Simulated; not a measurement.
# Si4Cu4Tb3, PBE: a self-consistent calculation at fixed positions

Program: an electronic-structure code (development build), plane waves with its own PAW datasets. The cell is strained, with displaced atoms. It was generated, and needn't be a real material.

## Input

Lengths are in Å, energies in eV and positions fractional. Keys for the starting density, mixing and convergence are left out.

```yaml
crystal:
  lattice:
    - [-0.023835, -0.016039, 4.075713]
    - [0.040966, -6.773274, 0.025391]
    - [6.927531, 3.351707, -2.090114]
  atoms:
    - { symbol: Si, position: [0.220939, 0.721373, 0.433911] }
    - { symbol: Si, position: [0.789327, 0.297348, 0.573726] }
    - { symbol: Cu, position: [0.323756, 0.14791, 0.659954] }
    - { symbol: Cu, position: [0.668858, 0.851186, 0.341785] }
    - { symbol: Cu, position: [0.334689, 0.520908, 0.65632] }
    - { symbol: Cu, position: [0.675854, 0.487617, 0.339674] }
    - { symbol: Si, position: [0.496903, 0.835728, 0.999198] }
    - { symbol: Si, position: [0.510677, 0.153835, 0.996885] }
    - { symbol: Tb, position: [0.11505, 0.124989, 0.246878] }
    - { symbol: Tb, position: [0.884629, 0.877138, 0.757677] }
    - { symbol: Tb, position: [0.000587, 0.499058, 0.000439] }
kpoints:
  mp_grid: { grid: [5, 3, 3], shift: [0.0, 0.0, 0.0] }
magnetization:
  spin_polarized: false
scf:
  occupations: { method: fermi_dirac }
  lower_state_search: "off"
hamiltonian:
  pseudopotentials: { kind: paw }
  xc: pbe
basis:
  ecutwfc: 420
```

## Result

- Free energy: -58865.4436 eV per cell, -5351.4040 eV per atom (its zero depends on the PAW datasets)
- Energy extrapolated to zero smearing: -58864.2136 eV per cell
- Valence electrons: 149
- k-points at the start of the run: 23
- Spin: not polarised

Electrons near each atom are the smooth valence density's integral over a sphere (radii in Å: Si 1.40, Cu 1.40, Tb 1.40). The spheres may overlap, only waves up to 11 Å⁻¹ are summed, and the values aren't ionic charges.

| Atom | Electrons |
|---|---|
| Si 1 | 3.47 |
| Si 2 | 3.43 |
| Cu 3 | 18.62 |
| Cu 4 | 18.66 |
| Cu 5 | 18.68 |
| Cu 6 | 18.64 |
| Si 7 | 3.69 |
| Si 8 | 3.70 |
| Tb 9 | 16.98 |
| Tb 10 | 17.00 |
| Tb 11 | 16.84 |

Long-wave Fourier components of the smooth valence density, as its integral over the cell times exp(-iG·r), in electrons:

| h k l | d, Å | Re | Im |
|---|---|---|---|
| 0 0 1 | 6.935 | -20.2 | 0.02 |
| 0 1 0 | 6.116 | -5.16 | 0.94 |
| 0 1 -1 | 6.057 | -3.49 | -1.02 |
| 1 0 -1 | 3.922 | -1.23 | 0.66 |
| 1 0 0 | 3.898 | 1.08 | 0.21 |
| 0 1 1 | 3.841 | -1.91 | 0.02 |
| 0 1 -2 | 3.797 | -2.15 | -0.86 |
| 1 1 -1 | 3.504 | 32.5 | -0.06 |
| 1 -1 0 | 3.480 | 33.1 | 0.54 |
| 0 0 2 | 3.468 | -33.1 | 0.48 |
| 0 2 -1 | 3.386 | -1.68 | 1.06 |
| 1 1 -2 | 3.132 | -23.8 | 2.93 |
| 1 -1 -1 | 3.131 | -24.5 | -0.79 |
| 1 1 0 | 3.123 | -21.9 | -2.03 |

This state isn't known to be the ground state.
